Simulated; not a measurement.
# Fe2O4H2, a composed functional: a self-consistent calculation at fixed positions

Program: an electronic-structure code (development build), plane waves with its own PAW datasets. The cell matches entry 1011088 of the Crystallography Open Database, at 1.026 times its volume per atom.

## Input

Lengths are in Å, energies in eV and positions fractional. Keys for the starting density, mixing and convergence are left out.

```yaml
crystal:
  lattice:
    - [-3.90292428, 0.0, 0.0]
    - [0.0, -6.25274692, 1.54301658]
    - [0.0, 6.25274692, 1.54301658]
  atoms:
    - { symbol: Fe, position: [0.75, 0.19, 0.81], spin: 4.0 }
    - { symbol: Fe, position: [0.25, 0.81, 0.19], spin: 4.0 }
    - { symbol: O, position: [0.75, 0.81, 0.19] }
    - { symbol: O, position: [0.25, 0.19, 0.81] }
    - { symbol: O, position: [0.75, 0.577, 0.423] }
    - { symbol: O, position: [0.25, 0.423, 0.577] }
    - { symbol: H, position: [0.0, 0.0, 0.0] }
    - { symbol: H, position: [0.5, 0.0, 0.0] }
kpoints:
  mp_grid: { grid: [5, 6, 6], shift: [0.0, 0.5, 0.5] }
magnetization:
  spin_polarized: true
scf:
  occupations: { method: fermi_dirac }
hamiltonian:
  pseudopotentials: { kind: paw }
  xc: { exchange: r2scan, correlation: pbesol }
basis:
  ecutwfc: 500
```

## Result

- Free energy: -11283.4931 eV per cell, -1410.4366 eV per atom (its zero depends on the PAW datasets)
- Energy extrapolated to zero smearing: -11283.4703 eV per cell
- Valence electrons: 58
- k-points at the start of the run: 36
- Spin: collinear
- Total spin moment of the cell: about 9.8 μB

Electrons near each atom are the smooth valence density's integral over a sphere (radii in Å: Fe 1.40, O 0.95, H 0.66). The spheres may overlap, only waves up to 11 Å⁻¹ are summed, and the values aren't ionic charges. The spin moments are the program's own, from other spheres that don't overlap.

| Atom | Electrons | Spin moment, μB |
|---|---|---|
| Fe 1 | 15.65 | 3.79 |
| Fe 2 | 15.65 | 3.79 |
| O 3 | 5.74 | 0.40 |
| O 4 | 5.74 | 0.40 |
| O 5 | 5.50 | 0.31 |
| O 6 | 5.50 | 0.31 |
| H 7 | 0.32 | 0.04 |
| H 8 | 0.32 | 0.04 |

Long-wave Fourier components of the smooth valence density, as its integral over the cell times exp(-iG·r), in electrons:

| h k l | d, Å | Re | Im |
|---|---|---|---|
| 0 1 -1 | 6.253 | -21.1 | 0.00 |
| 1 1 -1 | 3.311 | 17.2 | 0.00 |
| 1 -1 1 | 3.311 | -17.2 | 0.00 |
| 0 2 -2 | 3.126 | -0.30 | 0.00 |
| 0 0 1 | 2.996 | 4.40 | 0.00 |
| 0 1 0 | 2.996 | 4.40 | 0.00 |
| 0 1 -2 | 2.480 | -25.2 | 0.00 |
| 0 2 -1 | 2.480 | -25.2 | 0.00 |
| 1 2 -2 | 2.440 | -5.03 | 0.00 |
| 1 -2 2 | 2.440 | 5.03 | 0.00 |
| 1 0 1 | 2.377 | -7.58 | 0.00 |
| 1 0 -1 | 2.377 | 7.58 | 0.00 |
| 1 1 0 | 2.377 | 7.58 | 0.00 |
| 1 -1 0 | 2.377 | -7.58 | 0.00 |

This state isn't known to be the ground state.
